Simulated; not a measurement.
# TaS2, a composed functional +U: a self-consistent calculation at fixed positions

Program: an electronic-structure code (development build), plane waves with its own PAW datasets. The cell is strained, with displaced atoms. It was generated, and needn't be a real material.

## Input

Lengths are in Å, energies in eV and positions fractional. Keys for the starting density, mixing and convergence are left out.

```yaml
crystal:
  lattice:
    - [3.335003, -0.013734, 0.004865]
    - [-1.679395, 2.916819, -0.002281]
    - [0.00851, 0.000306, 5.892942]
  atoms:
    - { symbol: Ta, position: [0.030281, 0.997145, 0.996036] }
    - { symbol: S, position: [0.33446, 0.647764, 0.234332] }
    - { symbol: S, position: [0.652918, 0.331337, 0.758201] }
kpoints:
  mp_grid: { grid: [6, 6, 3], shift: [0.5, 0.5, 0.0] }
magnetization:
  spin_polarized: false
scf:
  occupations: { method: fermi_dirac, width: 0.0161 }
  lower_state_search: "off"
hamiltonian:
  pseudopotentials: { kind: paw }
  xc:
    exchange: { pbe: { weight: 1.0, kappa: 1.213, mu: 0.2475 } }
    correlation: lda
  hubbard:
    projectors: all-electron-ortho-atomic
    sites: [{ species: Ta, l: d, u_eff: 5.3 }]
basis:
  ecutwfc: 420
```

## Result

- Free energy: -11917.0128 eV per cell, -3972.3376 eV per atom (its zero depends on the PAW datasets)
- Energy extrapolated to zero smearing: -11917.0118 eV per cell
- Valence electrons: 25
- k-points at the start of the run: 54
- Spin: not polarised

Electrons near each atom are the smooth valence density's integral over a sphere (radii in Å: Ta 1.40, S 1.32). The spheres may overlap, only waves up to 11 Å⁻¹ are summed, and the values aren't ionic charges.

| Atom | Electrons |
|---|---|
| Ta 1 | 11.54 |
| S 2 | 5.73 |
| S 3 | 5.75 |

Eigenvalues of the Hubbard occupation matrices (for one spin):

- Ta 1 5d: 0.28 0.33 0.39 0.45 0.45

Long-wave Fourier components of the smooth valence density, as its integral over the cell times exp(-iG·r), in electrons:

| h k l | d, Å | Re | Im |
|---|---|---|---|
| 0 0 1 | 5.893 | 11.2 | 0.28 |
| 0 0 2 | 2.946 | 1.24 | 0.08 |
| 0 1 0 | 2.910 | 3.53 | -0.07 |
| 1 -1 0 | 2.904 | 4.05 | -1.26 |
| 1 0 0 | 2.883 | 3.41 | -1.31 |
| 0 1 1 | 2.609 | 8.74 | 0.52 |
| 0 1 -1 | 2.609 | 1.81 | -0.20 |
| 1 -1 1 | 2.607 | 8.98 | -1.01 |
| 1 -1 -1 | 2.602 | 1.39 | -1.09 |
| 1 0 1 | 2.593 | 1.73 | -1.16 |
| 1 0 -1 | 2.587 | 8.48 | -1.11 |
| 1 -1 2 | 2.071 | 4.90 | -0.54 |
| 0 1 2 | 2.071 | 5.18 | 0.43 |
| 0 1 -2 | 2.070 | 4.41 | -0.11 |

This state isn't known to be the ground state.
